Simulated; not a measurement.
# Ge2Se2Zr2, PBE: a self-consistent calculation at fixed positions

Program: an electronic-structure code (development build), plane waves with its own PAW datasets. The cell is a known structure type with other elements put in, at an estimated volume. It was generated, and needn't be a real material.

## Input

Lengths are in Å, energies in eV and positions fractional. Keys for the starting density, mixing and convergence are left out.

```yaml
crystal:
  lattice:
    - [3.66306, 0.0, 0.0]
    - [0.0, 3.66306, 0.0]
    - [0.0, 0.0, 8.450106]
  atoms:
    - { symbol: Ge, position: [0.0, 0.0, 0.0] }
    - { symbol: Ge, position: [0.5, 0.5, 0.0] }
    - { symbol: Se, position: [0.5, 0.0, 0.6219] }
    - { symbol: Se, position: [0.0, 0.5, 0.3781] }
    - { symbol: Zr, position: [0.5, 0.0, 0.2574] }
    - { symbol: Zr, position: [0.0, 0.5, 0.7426] }
kpoints:
  mp_grid: { grid: [5, 5, 2], shift: [0.5, 0.5, 0.0] }
magnetization:
  spin_polarized: false
scf:
  occupations: { method: methfessel_paxton, width: 0.0245 }
  lower_state_search: "off"
hamiltonian:
  pseudopotentials: { kind: paw }
  xc: pbe
basis:
  ecutwfc: 420
```

## Result

- Free energy: -27901.9972 eV per cell, -4650.3329 eV per atom (its zero depends on the PAW datasets)
- Energy extrapolated to zero smearing: -27901.9972 eV per cell
- Valence electrons: 84
- k-points at the start of the run: 12
- Spin: not polarised

Electrons near each atom are the smooth valence density's integral over a sphere (radii in Å: Ge 1.40, Se 1.40, Zr 1.40). The spheres may overlap, only waves up to 11 Å⁻¹ are summed, and the values aren't ionic charges.

| Atom | Electrons |
|---|---|
| Ge 1 | 13.28 |
| Ge 2 | 13.28 |
| Se 3 | 15.15 |
| Se 4 | 15.15 |
| Zr 5 | 9.99 |
| Zr 6 | 9.99 |

Long-wave Fourier components of the smooth valence density, as its integral over the cell times exp(-iG·r), in electrons:

| h k l | d, Å | Re | Im |
|---|---|---|---|
| 0 0 1 | 8.450 | 3.67 | 0.00 |
| 0 0 2 | 4.225 | 7.60 | 0.00 |
| 0 1 1 | 3.361 | 0.00 | 2.88 |
| 0 1 -1 | 3.361 | 0.00 | -2.88 |
| 1 0 1 | 3.361 | 0.00 | -2.88 |
| 1 0 -1 | 3.361 | 0.00 | 2.88 |
| 0 0 3 | 2.817 | 33.8 | 0.00 |
| 0 1 2 | 2.768 | 0.00 | -19.7 |
| 0 1 -2 | 2.768 | 0.00 | 19.7 |
| 1 0 2 | 2.768 | 0.00 | 19.7 |
| 1 0 -2 | 2.768 | 0.00 | -19.7 |
| 1 1 0 | 2.590 | -11.6 | 0.00 |
| 1 -1 0 | 2.590 | -11.6 | 0.00 |
| 1 1 1 | 2.476 | 31.2 | 0.00 |

This state isn't known to be the ground state.
